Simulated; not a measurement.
# Gd2Mn2Si2, a composed functional: a self-consistent calculation at fixed positions

Program: an electronic-structure code (development build), plane waves with its own PAW datasets. The cell is a slab in vacuum. It was generated, and needn't be a real material.

## Input

Lengths are in Å, energies in eV and positions fractional. Keys for the starting density, mixing and convergence are left out.

```yaml
crystal:
  lattice:
    - [3.96996, 0.0, 0.0]
    - [0.037873, 7.222003, 0.0]
    - [0.0, 0.0, 19.08709729]
  atoms:
    - { symbol: Gd, position: [0.267839, 0.657282, 0.55258509] }
    - { symbol: Gd, position: [0.749771, 0.337728, 0.44532701] }
    - { symbol: Mn, position: [0.248253, 9.9e-05, 0.44759968] }
    - { symbol: Mn, position: [0.745617, 0.987912, 0.55467299] }
    - { symbol: Si, position: [0.248258, 0.215156, 0.55196988] }
    - { symbol: Si, position: [0.74785, 0.774885, 0.4469044] }
kpoints:
  mp_grid: { grid: [5, 3, 1], shift: [0.5, 0.0, 0.0] }
magnetization:
  spin_polarized: false
scf:
  occupations: { method: fermi_dirac }
  lower_state_search: "off"
hamiltonian:
  pseudopotentials: { kind: paw }
  xc: { exchange: { rpw86: 0.86, rpbe: 0.14 }, correlation: pbe }
efield:
  axis: 3
  dipole_correction: true
  amplitude: -0.007
basis:
  ecutwfc: 420
```

## Result

- Free energy: -27893.1075 eV per cell, -4648.8513 eV per atom (its zero depends on the PAW datasets)
- Energy extrapolated to zero smearing: -27892.5266 eV per cell
- Valence electrons: 74
- k-points at the start of the run: 8
- Spin: not polarised

Electrons near each atom are the smooth valence density's integral over a sphere (radii in Å: Gd 1.40, Mn 1.40, Si 1.40). The spheres may overlap, only waves up to 11 Å⁻¹ are summed, and the values aren't ionic charges.

| Atom | Electrons |
|---|---|
| Gd 1 | 15.83 |
| Gd 2 | 15.82 |
| Mn 3 | 14.27 |
| Mn 4 | 14.25 |
| Si 5 | 3.23 |
| Si 6 | 3.24 |

Long-wave Fourier components of the smooth valence density, as its integral over the cell times exp(-iG·r), in electrons:

| h k l | d, Å | Re | Im |
|---|---|---|---|
| 0 0 1 | 19.087 | -68.7 | -0.04 |
| 0 0 2 | 9.543 | 54.5 | 0.06 |
| 0 1 0 | 7.222 | 12.1 | 0.84 |
| 0 1 1 | 6.755 | -18.3 | -0.63 |
| 0 1 -1 | 6.755 | -4.36 | -1.02 |
| 0 0 3 | 6.362 | -34.7 | -0.05 |
| 0 1 2 | 5.759 | 21.9 | 0.50 |
| 0 1 -2 | 5.759 | -3.72 | 1.09 |
| 0 1 3 | 4.774 | -22.8 | -0.51 |
| 0 1 -3 | 4.774 | 10.8 | -0.96 |
| 0 0 4 | 4.772 | 13.6 | 0.02 |
| 0 1 4 | 3.981 | 20.8 | 0.64 |
| 0 1 -4 | 3.981 | -15.9 | 0.64 |
| 1 0 0 | 3.970 | -1.65 | 0.07 |

This state isn't known to be the ground state.
